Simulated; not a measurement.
# C3H4F, a composed functional: a self-consistent calculation at fixed positions

Program: an electronic-structure code (development build), plane waves with its own PAW datasets. The system is an isolated atom, molecule or cluster in a periodic box.

## Input

Lengths are in Å, energies in eV and positions fractional. Keys for the starting density, mixing and convergence are left out.

```yaml
crystal:
  lattice:
    - [10.08681, 0.0, 0.0]
    - [0.0, 11.895157, 0.0]
    - [0.0, 0.0, 9.335087]
  atoms:
    - { symbol: C, position: [0.511125134, 0.607250283, 0.57984095], spin: 1.0 }
    - { symbol: C, position: [0.474832497, 0.518189992, 0.514538789], spin: 0.0 }
    - { symbol: C, position: [0.561149371, 0.415830502, 0.496515745], spin: 0.0 }
    - { symbol: H, position: [0.446664543, 0.679061802, 0.594860302], spin: 0.0 }
    - { symbol: H, position: [0.370139549, 0.511414134, 0.472360857], spin: 0.0 }
    - { symbol: H, position: [0.624422202, 0.426714136, 0.405139698], spin: 0.0 }
    - { symbol: H, position: [0.629860451, 0.409888492, 0.587283272], spin: 0.0 }
    - { symbol: F, position: [0.497064968, 0.320938198, 0.493095522], spin: 0.0 }
kpoints:
  mp_grid: { grid: [1, 1, 1], shift: [0.0, 0.0, 0.0] }
magnetization:
  spin_polarized: true
scf:
  occupations: { method: gaussian, width: 0.1562 }
hamiltonian:
  pseudopotentials: { kind: paw }
  xc: { exchange: r2scan, correlation: pbesol }
basis:
  ecutwfc: 500
```

## Result

- Free energy: -1630.0006 eV per cell, -203.7501 eV per atom (its zero depends on the PAW datasets)
- Energy extrapolated to zero smearing: -1630.0006 eV per cell
- Valence electrons: 23
- k-points at the start of the run: 1
- Spin: collinear
- Total spin moment of the cell: about 1.0 μB

Electrons near each atom are the smooth valence density's integral over a sphere (radii in Å: C 1.06, H 0.66, F 0.96). The spheres may overlap, only waves up to 11 Å⁻¹ are summed, and the values aren't ionic charges. The spin moments are the program's own, from other spheres that don't overlap.

| Atom | Electrons | Spin moment, μB |
|---|---|---|
| C 1 | 4.31 | 0.19 |
| C 2 | 4.74 | -0.03 |
| C 3 | 5.22 | 0.01 |
| H 4 | 0.87 | 0.02 |
| H 5 | 0.82 | 0.04 |
| H 6 | 0.92 | 0.00 |
| H 7 | 0.90 | 0.00 |
| F 8 | 6.96 | 0.00 |

Long-wave Fourier components of the smooth valence density, as its integral over the cell times exp(-iG·r), in electrons:

| h k l | d, Å | Re | Im |
|---|---|---|---|
| 0 1 0 | 11.895 | -16.2 | -5.35 |
| 1 0 0 | 10.087 | -20.9 | 1.32 |
| 0 0 1 | 9.335 | -20.9 | 2.14 |
| 1 1 0 | 7.693 | 15.8 | 3.82 |
| 1 -1 0 | 7.693 | 13.1 | -6.01 |
| 0 1 1 | 7.344 | 12.8 | 3.95 |
| 0 1 -1 | 7.344 | 16.5 | 7.09 |
| 1 0 1 | 6.851 | 19.1 | -3.12 |
| 1 0 -1 | 6.851 | 19.1 | 0.94 |
| 0 2 0 | 5.948 | 2.86 | 4.49 |
| 1 1 1 | 5.937 | -12.5 | -2.65 |
| 1 1 -1 | 5.937 | -16.1 | -5.80 |
| 1 -1 1 | 5.937 | -13.7 | 7.45 |
| 1 -1 -1 | 5.937 | -10.2 | 4.56 |

This state isn't known to be the ground state.
